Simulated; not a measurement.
# Li3SmBi2, a composed functional: a self-consistent calculation at fixed positions

Program: an electronic-structure code (development build), plane waves with its own PAW datasets. The cell is strained, with displaced atoms. It was generated, and needn't be a real material.

## Input

Lengths are in Å, energies in eV and positions fractional. Keys for the starting density, mixing and convergence are left out.

```yaml
crystal:
  lattice:
    - [2.350089, 3.980959, -0.017841]
    - [-2.329892, 3.969298, -0.00612]
    - [-0.018599, -0.021951, 7.287255]
  atoms:
    - { symbol: Li, position: [0.275136, 0.396768, 0.627693] }
    - { symbol: Li, position: [0.658375, 0.663848, 0.328685] }
    - { symbol: Li, position: [0.000158, 0.99575, 0.507177] }
    - { symbol: Sm, position: [0.055703, 0.952165, 0.988593] }
    - { symbol: Bi, position: [0.366514, 0.321662, 0.210191] }
    - { symbol: Bi, position: [0.673145, 0.654996, 0.768209] }
kpoints:
  mp_grid: { grid: [5, 5, 3], shift: [0.0, 0.0, 0.5] }
magnetization:
  spin_polarized: false
scf:
  occupations: { method: fermi_dirac }
  lower_state_search: "off"
hamiltonian:
  pseudopotentials: { kind: paw }
  xc:
    exchange: { pbe: { weight: 1.0, kappa: 0.608, mu: 0.2615 } }
    correlation: pbe
basis:
  ecutwfc: 420
```

## Result

- Free energy: -33806.6917 eV per cell, -5634.4486 eV per atom (its zero depends on the PAW datasets)
- Energy extrapolated to zero smearing: -33806.3074 eV per cell
- Valence electrons: 55
- k-points at the start of the run: 38
- Spin: not polarised

Electrons near each atom are the smooth valence density's integral over a sphere (radii in Å: Li 1.40, Sm 1.40, Bi 1.40). The spheres may overlap, only waves up to 11 Å⁻¹ are summed, and the values aren't ionic charges.

| Atom | Electrons |
|---|---|
| Li 1 | 2.74 |
| Li 2 | 2.73 |
| Li 3 | 2.50 |
| Sm 4 | 13.77 |
| Bi 5 | 13.06 |
| Bi 6 | 13.06 |

Long-wave Fourier components of the smooth valence density, as its integral over the cell times exp(-iG·r), in electrons:

| h k l | d, Å | Re | Im |
|---|---|---|---|
| 0 0 1 | 7.287 | 13.1 | 1.02 |
| 1 0 0 | 4.042 | -0.82 | -2.64 |
| 0 1 0 | 4.024 | -0.56 | 3.11 |
| 1 1 0 | 3.975 | 2.31 | -0.07 |
| 0 0 2 | 3.643 | -6.85 | -1.49 |
| 1 0 -1 | 3.546 | 17.9 | -6.91 |
| 0 1 1 | 3.525 | -6.04 | 1.00 |
| 1 0 1 | 3.523 | -5.65 | -0.37 |
| 0 1 -1 | 3.521 | 21.1 | 2.48 |
| 1 1 -1 | 3.498 | -5.93 | 0.31 |
| 1 1 1 | 3.481 | 21.0 | 0.22 |
| 1 0 -2 | 2.716 | 23.3 | -6.71 |
| 0 1 2 | 2.703 | 9.13 | 3.56 |
| 0 1 -2 | 2.699 | 23.0 | -0.73 |

This state isn't known to be the ground state.
